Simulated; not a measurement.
# K2Te3GeLa2, r2SCAN: a self-consistent calculation at fixed positions

Program: an electronic-structure code (development build), plane waves with its own PAW datasets. The cell is a crystal's, with a point defect. It was generated, and needn't be a real material.

## Input

Lengths are in Å, energies in eV and positions fractional. Keys for the starting density, mixing and convergence are left out.

```yaml
crystal:
  lattice:
    - [6.68524, 3.936934, -0.108054]
    - [-2.267205, 4.004123, -0.009711]
    - [-2.333553, 1.276844, 8.054589]
  atoms:
    - { symbol: K, position: [0.242328, 0.236693, 0.507328] }
    - { symbol: K, position: [0.740425, 0.741777, 0.498638] }
    - { symbol: Te, position: [0.140894, 0.619729, 0.775728] }
    - { symbol: Te, position: [0.653389, 0.111391, 0.776426] }
    - { symbol: Te, position: [0.369811, 0.896243, 0.228382] }
    - { symbol: Ge, position: [0.857881, 0.416716, 0.216419] }
    - { symbol: La, position: [0.997133, 0.000382, 0.975889] }
    - { symbol: La, position: [0.501939, 0.515873, 0.987215] }
kpoints:
  mp_grid: { grid: [3, 4, 3], shift: [0.5, 0.5, 0.0] }
magnetization:
  spin_polarized: false
scf:
  occupations: { method: fermi_dirac }
  lower_state_search: "off"
hamiltonian:
  pseudopotentials: { kind: paw }
  xc: r2scan
basis:
  ecutwfc: 500
```

## Result

- Free energy: -40910.9101 eV per cell, -5113.8638 eV per atom (its zero depends on the PAW datasets)
- Energy extrapolated to zero smearing: -40910.8036 eV per cell
- Valence electrons: 102
- k-points at the start of the run: 18
- Spin: not polarised

Electrons near each atom are the smooth valence density's integral over a sphere (radii in Å: K 1.40, Te 1.40, Ge 1.40, La 1.40). The spheres may overlap, only waves up to 11 Å⁻¹ are summed, and the values aren't ionic charges.

| Atom | Electrons |
|---|---|
| K 1 | 7.84 |
| K 2 | 7.86 |
| Te 3 | 14.31 |
| Te 4 | 14.32 |
| Te 5 | 14.20 |
| Ge 6 | 12.69 |
| La 7 | 8.20 |
| La 8 | 8.16 |

Long-wave Fourier components of the smooth valence density, as its integral over the cell times exp(-iG·r), in electrons:

| h k l | d, Å | Re | Im |
|---|---|---|---|
| 0 0 1 | 8.039 | 11.8 | 3.94 |
| 1 0 0 | 7.624 | -0.95 | 0.53 |
| 1 0 -1 | 6.127 | 1.24 | -2.06 |
| 1 0 1 | 5.082 | 0.03 | 3.88 |
| 0 1 0 | 4.428 | 0.42 | 2.84 |
| 0 1 1 | 4.419 | 0.66 | 1.49 |
| 0 0 2 | 4.019 | -19.8 | 2.10 |
| 1 1 0 | 3.944 | -1.81 | -1.42 |
| 1 -1 -1 | 3.883 | 1.92 | -0.24 |
| 1 0 -2 | 3.863 | 0.08 | -0.25 |
| 2 0 0 | 3.812 | -10.3 | -0.96 |
| 1 1 1 | 3.766 | -21.2 | 6.40 |
| 1 -1 0 | 3.723 | -20.3 | -0.97 |
| 2 0 -1 | 3.721 | -21.6 | 3.63 |

This state isn't known to be the ground state.
